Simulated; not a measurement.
# Pd3S8P2, PBE: a self-consistent calculation at fixed positions

Program: an electronic-structure code (development build), plane waves with its own PAW datasets. The cell is strained, with displaced atoms. It was generated, and needn't be a real material.

## Input

Lengths are in Å, energies in eV and positions fractional. Keys for the starting density, mixing and convergence are left out.

```yaml
crystal:
  lattice:
    - [7.067648, -0.012265, -0.131143]
    - [-3.544446, 5.778368, 0.005787]
    - [-0.138874, -0.073103, 7.092563]
  atoms:
    - { symbol: Pd, position: [0.467661, 0.978786, 0.995787] }
    - { symbol: Pd, position: [0.984827, 0.516259, 0.978772] }
    - { symbol: Pd, position: [0.46854, 0.491705, 0.993944] }
    - { symbol: S, position: [0.174761, 0.806478, 0.175029] }
    - { symbol: S, position: [0.189531, 0.358905, 0.181934] }
    - { symbol: S, position: [0.639105, 0.83914, 0.164815] }
    - { symbol: S, position: [0.837541, 0.185493, 0.820479] }
    - { symbol: S, position: [0.349957, 0.180801, 0.827234] }
    - { symbol: S, position: [0.814339, 0.6494, 0.828957] }
    - { symbol: P, position: [0.357666, 0.674025, 0.29796] }
    - { symbol: P, position: [0.666864, 0.339417, 0.702584] }
    - { symbol: S, position: [0.339241, 0.669131, 0.575015] }
    - { symbol: S, position: [0.666503, 0.344566, 0.415474] }
kpoints:
  mp_grid: { grid: [3, 3, 3], shift: [0.5, 0.5, 0.5] }
magnetization:
  spin_polarized: false
scf:
  occupations: { method: fermi_dirac }
  lower_state_search: "off"
hamiltonian:
  pseudopotentials: { kind: paw }
  xc: pbe
basis:
  ecutwfc: 420
```

## Result

- Free energy: -29647.4062 eV per cell, -2280.5697 eV per atom (its zero depends on the PAW datasets)
- Energy extrapolated to zero smearing: -29647.4054 eV per cell
- Valence electrons: 112
- k-points at the start of the run: 14
- Spin: not polarised

Electrons near each atom are the smooth valence density's integral over a sphere (radii in Å: Pd 1.40, S 1.32, P 1.39). The spheres may overlap, only waves up to 11 Å⁻¹ are summed, and the values aren't ionic charges.

| Atom | Electrons |
|---|---|
| Pd 1 | 17.69 |
| Pd 2 | 17.91 |
| Pd 3 | 17.78 |
| S 4 | 5.75 |
| S 5 | 5.67 |
| S 6 | 5.76 |
| S 7 | 5.52 |
| S 8 | 5.70 |
| S 9 | 5.80 |
| P 10 | 5.97 |
| P 11 | 5.57 |
| S 12 | 5.41 |
| S 13 | 5.33 |

Long-wave Fourier components of the smooth valence density, as its integral over the cell times exp(-iG·r), in electrons:

| h k l | d, Å | Re | Im |
|---|---|---|---|
| 0 0 1 | 7.088 | 51.6 | 3.00 |
| 1 -1 0 | 6.036 | -21.1 | -1.13 |
| 1 0 0 | 6.014 | -22.3 | -4.88 |
| 0 1 0 | 5.771 | -22.3 | 3.18 |
| 1 0 -1 | 4.687 | 0.27 | -6.39 |
| 1 -1 -1 | 4.646 | -18.5 | -0.78 |
| 1 -1 1 | 4.547 | -0.02 | -2.51 |
| 0 1 -1 | 4.521 | -17.5 | 4.75 |
| 1 0 1 | 4.491 | -17.6 | -2.50 |
| 0 1 1 | 4.431 | -0.31 | 0.79 |
| 0 0 2 | 3.544 | 27.3 | 5.30 |
| 2 -1 0 | 3.532 | -7.40 | -5.28 |
| 1 -2 0 | 3.385 | -8.70 | 5.08 |
| 1 1 0 | 3.373 | -7.89 | -1.54 |

This state isn't known to be the ground state.
